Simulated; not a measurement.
# NiMn, a composed functional: a self-consistent calculation at fixed positions

Program: an electronic-structure code (development build), plane waves with its own PAW datasets. The cell is a known structure type with other elements put in, then strained and with its atoms displaced. It was generated, and needn't be a real material.

## Input

Lengths are in Å, energies in eV and positions fractional. Keys for the starting density, mixing and convergence are left out.

```yaml
crystal:
  lattice:
    - [2.838588, -0.062532, 0.005443]
    - [-0.062532, 2.935516, 0.090353]
    - [0.005443, 0.090353, 2.846676]
  atoms:
    - { symbol: Ni, position: [0.505627, 0.517734, 0.534782] }
    - { symbol: Mn, position: [0.958586, 0.050731, 0.945605] }
kpoints:
  mp_grid: { grid: [6, 6, 6], shift: [0.0, 0.0, 0.5] }
magnetization:
  spin_polarized: false
scf:
  occupations: { method: fermi_dirac, width: 0.0154 }
  lower_state_search: "off"
hamiltonian:
  pseudopotentials: { kind: paw }
  xc: { exchange: { b88: 0.38, pbe: 0.62 }, correlation: pbesol }
basis:
  ecutwfc: 420
```

## Result

- Free energy: -9752.6828 eV per cell, -4876.3414 eV per atom (its zero depends on the PAW datasets)
- Energy extrapolated to zero smearing: -9752.6808 eV per cell
- Valence electrons: 33
- k-points at the start of the run: 108
- Spin: not polarised

Electrons near each atom are the smooth valence density's integral over a sphere (radii in Å: Ni 1.38, Mn 1.40). The spheres may overlap, only waves up to 11 Å⁻¹ are summed, and the values aren't ionic charges.

| Atom | Electrons |
|---|---|
| Ni 1 | 17.96 |
| Mn 2 | 14.80 |

Long-wave Fourier components of the smooth valence density, as the integral over the cell of the density times exp(-iG·r), in electrons:

| h k l | d, Å | Re | Im |
|---|---|---|---|
| 0 1 0 | 2.929 | -3.64 | -1.73 |
| 0 0 1 | 2.842 | -3.47 | 6.28 |
| 1 0 0 | 2.837 | -3.53 | 3.07 |
| 0 1 1 | 2.107 | 18.1 | -3.35 |
| 1 -1 0 | 2.083 | 17.2 | 5.06 |
| 1 0 1 | 2.014 | 16.3 | 1.60 |
| 1 0 -1 | 2.002 | 17.7 | 1.30 |
| 1 1 0 | 1.995 | 17.7 | -1.96 |
| 0 1 -1 | 1.979 | 16.1 | -3.40 |
| 1 -1 -1 | 1.714 | -2.58 | -1.16 |
| 1 1 1 | 1.670 | -2.42 | 4.83 |
| 1 -1 1 | 1.649 | -4.99 | 5.95 |
| 1 1 -1 | 1.598 | -3.13 | -2.81 |
| 0 2 0 | 1.464 | 11.4 | -4.64 |

This state isn't known to be the ground state. Spin polarisation was switched off, and a magnetic state may lie much lower.
